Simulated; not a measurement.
# Sr2C4Bi, BLYP: a self-consistent calculation at fixed positions

Program: an electronic-structure code (development build), plane waves with its own PAW datasets. The cell is a crystal's, with a point defect. It was generated, and needn't be a real material.

## Input

Lengths are in Å, energies in eV and positions fractional. Keys for the starting density, mixing and convergence are left out.

```yaml
crystal:
  lattice:
    - [-2.20549, 6.873275, 3.789608]
    - [4.551101, 0.033659, 0.023802]
    - [2.272809, 2.273439, -3.71647]
  atoms:
    - { symbol: Sr, position: [0.999234, 0.038613, 0.983882] }
    - { symbol: Sr, position: [0.504463, 0.975013, 0.475606] }
    - { symbol: C, position: [0.190449, 0.436784, 0.394048] }
    - { symbol: C, position: [0.70961, 0.430118, 0.859612] }
    - { symbol: C, position: [0.301056, 0.550624, 0.142979] }
    - { symbol: C, position: [0.806483, 0.620666, 0.579352] }
    - { symbol: Bi, position: [0.110894, 0.740567, 0.661124] }
kpoints:
  mp_grid: { grid: [3, 5, 4], shift: [0.0, 0.5, 0.5] }
magnetization:
  spin_polarized: false
scf:
  occupations: { method: fermi_dirac }
  lower_state_search: "off"
hamiltonian:
  pseudopotentials: { kind: paw }
  xc: blyp
basis:
  ecutwfc: 420
```

## Result

- Free energy: -20539.9786 eV per cell, -2934.2827 eV per atom (its zero depends on the PAW datasets)
- Energy extrapolated to zero smearing: -20539.9274 eV per cell
- Valence electrons: 51
- k-points at the start of the run: 30
- Spin: not polarised

Electrons near each atom are the smooth valence density's integral over a sphere (radii in Å: Sr 1.40, C 1.06, Bi 1.40). The spheres may overlap, only waves up to 11 Å⁻¹ are summed, and the values aren't ionic charges.

| Atom | Electrons |
|---|---|
| Sr 1 | 8.21 |
| Sr 2 | 7.94 |
| C 3 | 3.88 |
| C 4 | 3.78 |
| C 5 | 3.85 |
| C 6 | 3.87 |
| Bi 7 | 13.10 |

Long-wave Fourier components of the smooth valence density, as its integral over the cell times exp(-iG·r), in electrons:

| h k l | d, Å | Re | Im |
|---|---|---|---|
| 1 0 0 | 7.862 | 10.9 | -8.26 |
| 0 0 1 | 4.355 | -6.72 | 8.26 |
| 0 1 1 | 3.937 | -7.38 | -8.92 |
| 2 0 0 | 3.931 | 4.43 | -9.94 |
| 1 -1 0 | 3.912 | -6.19 | -4.48 |
| 0 1 0 | 3.907 | 0.75 | 10.0 |
| 1 0 1 | 3.876 | 3.02 | 11.0 |
| 1 -1 -1 | 3.872 | -0.06 | 8.52 |
| 1 0 -1 | 3.746 | 6.44 | -4.81 |
| 1 1 1 | 3.249 | 11.6 | 1.09 |
| 2 -1 0 | 3.202 | 11.1 | -0.45 |
| 1 1 0 | 3.194 | 4.11 | 5.71 |
| 2 -1 -1 | 3.143 | 3.21 | 8.98 |
| 2 0 1 | 2.978 | 6.76 | 5.60 |

This state isn't known to be the ground state.
